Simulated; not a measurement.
# Sn8P2H4Rb2, r2SCAN: a self-consistent calculation at fixed positions

Program: an electronic-structure code (development build), plane waves with its own PAW datasets. The cell is a known structure type with other elements put in, then strained and with its atoms displaced. It was generated, and needn't be a real material.

## Input

Lengths are in Å, energies in eV and positions fractional. Keys for the starting density, mixing and convergence are left out.

```yaml
crystal:
  lattice:
    - [0.144611, 6.47006, 4.395627]
    - [-0.132504, -6.443401, 4.356341]
    - [6.273925, 0.12689, -4.366956]
  atoms:
    - { symbol: Sn, position: [0.284529, 0.045616, 0.052514] }
    - { symbol: Sn, position: [0.984658, 0.222292, 0.940021] }
    - { symbol: Sn, position: [0.963908, 0.232785, 0.429988] }
    - { symbol: Sn, position: [0.796992, 0.525851, 0.559975] }
    - { symbol: P, position: [0.003084, 0.009609, 0.000942] }
    - { symbol: P, position: [0.749034, 0.252774, 0.498767] }
    - { symbol: H, position: [0.276137, 0.914095, 0.910353] }
    - { symbol: H, position: [0.003482, 0.373764, 0.091172] }
    - { symbol: H, position: [0.111089, 0.252642, 0.583195] }
    - { symbol: H, position: [0.671955, 0.533234, 0.41894] }
    - { symbol: Rb, position: [0.509318, 0.511436, 0.997465] }
    - { symbol: Rb, position: [0.274805, 0.780171, 0.511227] }
    - { symbol: Sn, position: [0.973645, 0.036301, 0.22721] }
    - { symbol: Sn, position: [0.79851, 0.747767, 0.773123] }
    - { symbol: Sn, position: [0.502787, 0.058786, 0.276759] }
    - { symbol: Sn, position: [0.778632, 0.21742, 0.720807] }
kpoints:
  mp_grid: { grid: [3, 3, 3], shift: [0.5, 0.0, 0.5] }
magnetization:
  spin_polarized: false
scf:
  occupations: { method: cold, width: 0.0334 }
  lower_state_search: "off"
hamiltonian:
  pseudopotentials: { kind: paw }
  xc: r2scan
basis:
  ecutwfc: 500
```

## Result

- Free energy: -56348.2346 eV per cell, -3521.7647 eV per atom (its zero depends on the PAW datasets)
- Energy extrapolated to zero smearing: -56348.2346 eV per cell
- Valence electrons: 144
- k-points at the start of the run: 14
- Spin: not polarised

Electrons near each atom are the smooth valence density's integral over a sphere (radii in Å: Sn 1.40, P 1.39, H 0.66, Rb 1.40). The spheres may overlap, only waves up to 11 Å⁻¹ are summed, and the values aren't ionic charges.

| Atom | Electrons |
|---|---|
| Sn 1 | 14.21 |
| Sn 2 | 14.40 |
| Sn 3 | 14.83 |
| Sn 4 | 14.55 |
| P 5 | 9.08 |
| P 6 | 9.67 |
| H 7 | 1.20 |
| H 8 | 1.05 |
| H 9 | 1.00 |
| H 10 | 1.04 |
| Rb 11 | 7.47 |
| Rb 12 | 7.47 |
| Sn 13 | 14.65 |
| Sn 14 | 14.15 |
| Sn 15 | 14.08 |
| Sn 16 | 14.12 |

Long-wave Fourier components of the smooth valence density, as its integral over the cell times exp(-iG·r), in electrons:

| h k l | d, Å | Re | Im |
|---|---|---|---|
| 1 -1 0 | 6.452 | -1.25 | 1.15 |
| 1 0 0 | 6.361 | 27.1 | 26.0 |
| 0 1 -1 | 6.322 | 29.1 | 24.2 |
| 0 0 1 | 6.276 | -0.24 | 0.37 |
| 1 0 -1 | 6.215 | 23.7 | -28.2 |
| 0 1 0 | 6.201 | 25.8 | -29.7 |
| 1 -1 1 | 4.600 | 28.2 | 0.72 |
| 1 -1 -1 | 4.403 | 25.7 | 0.30 |
| 1 1 -1 | 4.376 | -1.12 | 0.71 |
| 2 -1 0 | 3.741 | 11.7 | 28.9 |
| 1 -2 1 | 3.722 | 13.3 | -27.5 |
| 1 0 1 | 3.668 | -23.6 | -11.1 |
| 2 -1 -1 | 3.656 | -28.2 | 15.2 |
| 0 1 -2 | 3.656 | -25.5 | -9.21 |

This state isn't known to be the ground state.
